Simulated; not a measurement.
# F4ClBi2Dy, r2SCAN +U: a self-consistent calculation at fixed positions

Program: an electronic-structure code (development build), plane waves with its own PAW datasets. The cell is a known structure type with other elements put in, then strained and with its atoms displaced. It was generated, and needn't be a real material.

## Input

Lengths are in Å, energies in eV and positions fractional. Keys for the starting density, mixing and convergence are left out.

```yaml
crystal:
  lattice:
    - [3.937368, 0.004057, 0.003927]
    - [0.004057, 3.934273, -0.001882]
    - [0.009059, -0.004341, 9.114044]
  atoms:
    - { symbol: F, position: [0.530282, 0.972329, 0.837379], spin: 0.0 }
    - { symbol: F, position: [0.95574, 0.506382, 0.825416], spin: 0.0 }
    - { symbol: F, position: [0.496588, 0.002075, 0.17297], spin: 0.0 }
    - { symbol: F, position: [0.026659, 0.492377, 0.155396], spin: 0.0 }
    - { symbol: Cl, position: [0.993536, 0.013788, 0.483755], spin: 0.0 }
    - { symbol: Bi, position: [0.471402, 0.505415, 0.725241], spin: 0.0 }
    - { symbol: Bi, position: [0.481492, 0.503686, 0.280993], spin: 0.0 }
    - { symbol: Dy, position: [0.993059, 0.973149, 0.997954], spin: 5.0 }
kpoints:
  mp_grid: { grid: [5, 5, 2], shift: [0.5, 0.5, 0.5] }
magnetization:
  spin_polarized: true
scf:
  occupations: { method: gaussian, width: 0.1593 }
hamiltonian:
  pseudopotentials: { kind: paw }
  xc: r2scan
  hubbard:
    projectors: all-electron-ortho-atomic
    sites:
      - { species: Dy, l: f, u_eff: 3.93 }
      - { species: F, l: p, u_eff: 0.0 }
    v: [{ species: [Dy, F], l: [f, p], v: 1.59, r_cut: 2.807 }]
basis:
  ecutwfc: 500
```

## Result

- Free energy: -39764.6593 eV per cell, -4970.5824 eV per atom (its zero depends on the PAW datasets)
- Energy extrapolated to zero smearing: -39764.6424 eV per cell
- Valence electrons: 85
- k-points at the start of the run: 25
- Spin: collinear
- Total spin moment of the cell: about 4.8 μB

Electrons near each atom are the smooth valence density's integral over a sphere (radii in Å: F 0.96, Cl 1.28, Bi 1.40, Dy 1.40). The spheres may overlap, only waves up to 11 Å⁻¹ are summed, and the values aren't ionic charges. The spin moments are the program's own, from other spheres that don't overlap.

| Atom | Electrons | Spin moment, μB |
|---|---|---|
| F 1 | 6.81 | 0.01 |
| F 2 | 6.82 | 0.01 |
| F 3 | 6.80 | 0.02 |
| F 4 | 6.80 | 0.03 |
| Cl 5 | 6.16 | 0.04 |
| Bi 6 | 12.87 | 0.02 |
| Bi 7 | 12.77 | 0.05 |
| Dy 8 | 17.97 | 3.98 |

Long-wave Fourier components of the smooth valence density, as its integral over the cell times exp(-iG·r), in electrons:

| h k l | d, Å | Re | Im |
|---|---|---|---|
| 0 0 1 | 9.114 | 21.0 | -0.12 |
| 0 0 2 | 4.557 | -11.5 | 1.98 |
| 1 0 0 | 3.937 | -0.36 | -0.43 |
| 0 1 0 | 3.934 | -0.69 | 3.57 |
| 1 0 1 | 3.617 | 10.5 | 1.80 |
| 0 1 -1 | 3.613 | 14.3 | 4.04 |
| 1 0 -1 | 3.612 | 15.8 | 1.46 |
| 0 1 1 | 3.611 | 11.2 | 2.14 |
| 0 0 3 | 3.038 | -4.36 | -1.91 |
| 1 0 2 | 2.982 | 28.0 | 1.36 |
| 0 1 -2 | 2.979 | 31.5 | -0.30 |
| 0 1 2 | 2.977 | 29.0 | 2.42 |
| 1 0 -2 | 2.976 | 34.1 | 2.40 |
| 1 1 0 | 2.786 | 8.82 | 3.63 |

This state isn't known to be the ground state. An open f shell has many self-consistent states, and a run often ends in a higher one.
